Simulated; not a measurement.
# Th2Se6Mn2, r2SCAN: a self-consistent calculation at fixed positions

Program: an electronic-structure code (development build), plane waves with its own PAW datasets. The cell is strained, with displaced atoms. It was generated, and needn't be a real material.

## Input

Lengths are in Å, energies in eV and positions fractional. Keys for the starting density, mixing and convergence are left out.

```yaml
crystal:
  lattice:
    - [4.064557, 0.008685, -0.061836]
    - [2.018493, -6.253248, 0.103081]
    - [0.142506, 0.194549, -9.230887]
  atoms:
    - { symbol: Th, position: [0.759335, 0.510995, 0.745718] }
    - { symbol: Th, position: [0.233824, 0.492503, 0.256414] }
    - { symbol: Se, position: [0.089704, 0.836559, 0.750738] }
    - { symbol: Se, position: [0.894033, 0.166222, 0.251805] }
    - { symbol: Mn, position: [0.989212, 0.00198, 0.998589] }
    - { symbol: Mn, position: [0.021691, 0.979229, 0.500447] }
    - { symbol: Se, position: [0.358077, 0.278238, 0.937615] }
    - { symbol: Se, position: [0.658812, 0.710267, 0.436008] }
    - { symbol: Se, position: [0.651831, 0.702035, 0.057674] }
    - { symbol: Se, position: [0.341865, 0.300433, 0.562424] }
kpoints:
  mp_grid: { grid: [5, 3, 2], shift: [0.5, 0.5, 0.5] }
magnetization:
  spin_polarized: false
scf:
  occupations: { method: cold, width: 0.0105 }
  lower_state_search: "off"
hamiltonian:
  pseudopotentials: { kind: paw }
  xc: r2scan
basis:
  ecutwfc: 500
```

## Result

- Free energy: -67175.0346 eV per cell, -6717.5035 eV per atom (its zero depends on the PAW datasets)
- Energy extrapolated to zero smearing: -67175.0346 eV per cell
- Valence electrons: 150
- k-points at the start of the run: 15
- Spin: not polarised

Electrons near each atom are the smooth valence density's integral over a sphere (radii in Å: Th 1.40, Se 1.40, Mn 1.40). The spheres may overlap, only waves up to 11 Å⁻¹ are summed, and the values aren't ionic charges.

| Atom | Electrons |
|---|---|
| Th 1 | 8.49 |
| Th 2 | 8.50 |
| Se 3 | 15.26 |
| Se 4 | 15.21 |
| Mn 5 | 14.11 |
| Mn 6 | 14.08 |
| Se 7 | 15.09 |
| Se 8 | 15.20 |
| Se 9 | 15.11 |
| Se 10 | 15.17 |

Long-wave Fourier components of the smooth valence density, as its integral over the cell times exp(-iG·r), in electrons:

| h k l | d, Å | Re | Im |
|---|---|---|---|
| 0 0 1 | 9.221 | -0.55 | 0.45 |
| 0 1 0 | 6.253 | 9.21 | 1.50 |
| 0 1 -1 | 5.280 | 6.25 | -2.67 |
| 0 1 1 | 5.077 | -2.94 | -1.51 |
| 0 0 2 | 4.611 | 22.7 | 1.53 |
| 1 0 0 | 3.868 | 16.0 | 0.74 |
| 1 1 0 | 3.861 | 12.5 | 1.65 |
| 0 1 -2 | 3.788 | 12.8 | -0.03 |
| 0 1 2 | 3.638 | 11.5 | 3.17 |
| 1 0 1 | 3.622 | 17.3 | 3.11 |
| 1 1 1 | 3.581 | -13.5 | -0.69 |
| 1 1 -1 | 3.541 | 14.2 | -0.13 |
| 1 0 -1 | 3.515 | -20.3 | 2.58 |
| 0 2 0 | 3.127 | -20.3 | 1.33 |

This state isn't known to be the ground state.
